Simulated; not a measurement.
# Sr2In4C4, PBE: a self-consistent calculation at fixed positions

Program: an electronic-structure code (development build), plane waves with its own PAW datasets. The cell is a known structure type with other elements put in, at an estimated volume. It was generated, and needn't be a real material.

## Input

Lengths are in Å, energies in eV and positions fractional. Keys for the starting density, mixing and convergence are left out.

```yaml
crystal:
  lattice:
    - [1.944371, 3.367749, 0.0]
    - [-1.944371, 3.367749, 0.0]
    - [0.0, 0.0, 16.916908]
  atoms:
    - { symbol: Sr, position: [0.0, 0.0, 0.5] }
    - { symbol: Sr, position: [0.0, 0.0, 0.0] }
    - { symbol: In, position: [0.6667, 0.6666, 0.32753] }
    - { symbol: In, position: [0.3334, 0.3333, 0.82753] }
    - { symbol: In, position: [0.6667, 0.6666, 0.17247] }
    - { symbol: In, position: [0.3333, 0.3333, 0.67247] }
    - { symbol: C, position: [0.3333, 0.3334, 0.39116] }
    - { symbol: C, position: [0.6666, 0.6667, 0.89116] }
    - { symbol: C, position: [0.3333, 0.3334, 0.10884] }
    - { symbol: C, position: [0.6667, 0.6667, 0.60884] }
kpoints:
  mp_grid: { grid: [5, 5, 1], shift: [0.0, 0.0, 0.5] }
magnetization:
  spin_polarized: false
scf:
  occupations: { method: fermi_dirac }
  lower_state_search: "off"
hamiltonian:
  pseudopotentials: { kind: paw }
  xc: pbe
basis:
  ecutwfc: 420
```

## Result

- Free energy: -30474.3672 eV per cell, -3047.4367 eV per atom (its zero depends on the PAW datasets)
- Energy extrapolated to zero smearing: -30474.2306 eV per cell
- Valence electrons: 88
- k-points at the start of the run: 9
- Spin: not polarised

Electrons near each atom are the smooth valence density's integral over a sphere (radii in Å: Sr 1.40, In 1.40, C 1.06). The spheres may overlap, only waves up to 11 Å⁻¹ are summed, and the values aren't ionic charges.

| Atom | Electrons |
|---|---|
| Sr 1 | 8.05 |
| Sr 2 | 8.05 |
| In 3 | 11.45 |
| In 4 | 11.45 |
| In 5 | 11.45 |
| In 6 | 11.45 |
| C 7 | 3.34 |
| C 8 | 3.34 |
| C 9 | 3.34 |
| C 10 | 3.34 |

Long-wave Fourier components of the smooth valence density, as its integral over the cell times exp(-iG·r), in electrons:

| h k l | d, Å | Re | Im |
|---|---|---|---|
| 0 0 2 | 8.459 | -6.19 | 0.00 |
| 0 0 4 | 4.229 | -12.8 | 0.00 |
| 0 1 0 | 3.368 | -11.4 | 0.00 |
| 1 1 0 | 3.368 | -11.4 | 0.00 |
| 1 0 0 | 3.368 | -11.4 | 0.00 |
| 0 1 1 | 3.303 | 19.2 | 0.01 |
| 0 1 -1 | 3.303 | -19.2 | -0.01 |
| 1 1 1 | 3.303 | -19.2 | 0.00 |
| 1 1 -1 | 3.303 | 19.2 | 0.01 |
| 1 0 1 | 3.303 | 19.2 | 0.00 |
| 1 0 -1 | 3.303 | -19.2 | 0.01 |
| 0 1 2 | 3.129 | 17.6 | 0.00 |
| 0 1 -2 | 3.129 | 17.6 | 0.00 |
| 1 0 2 | 3.129 | 17.6 | -0.01 |

This state isn't known to be the ground state.
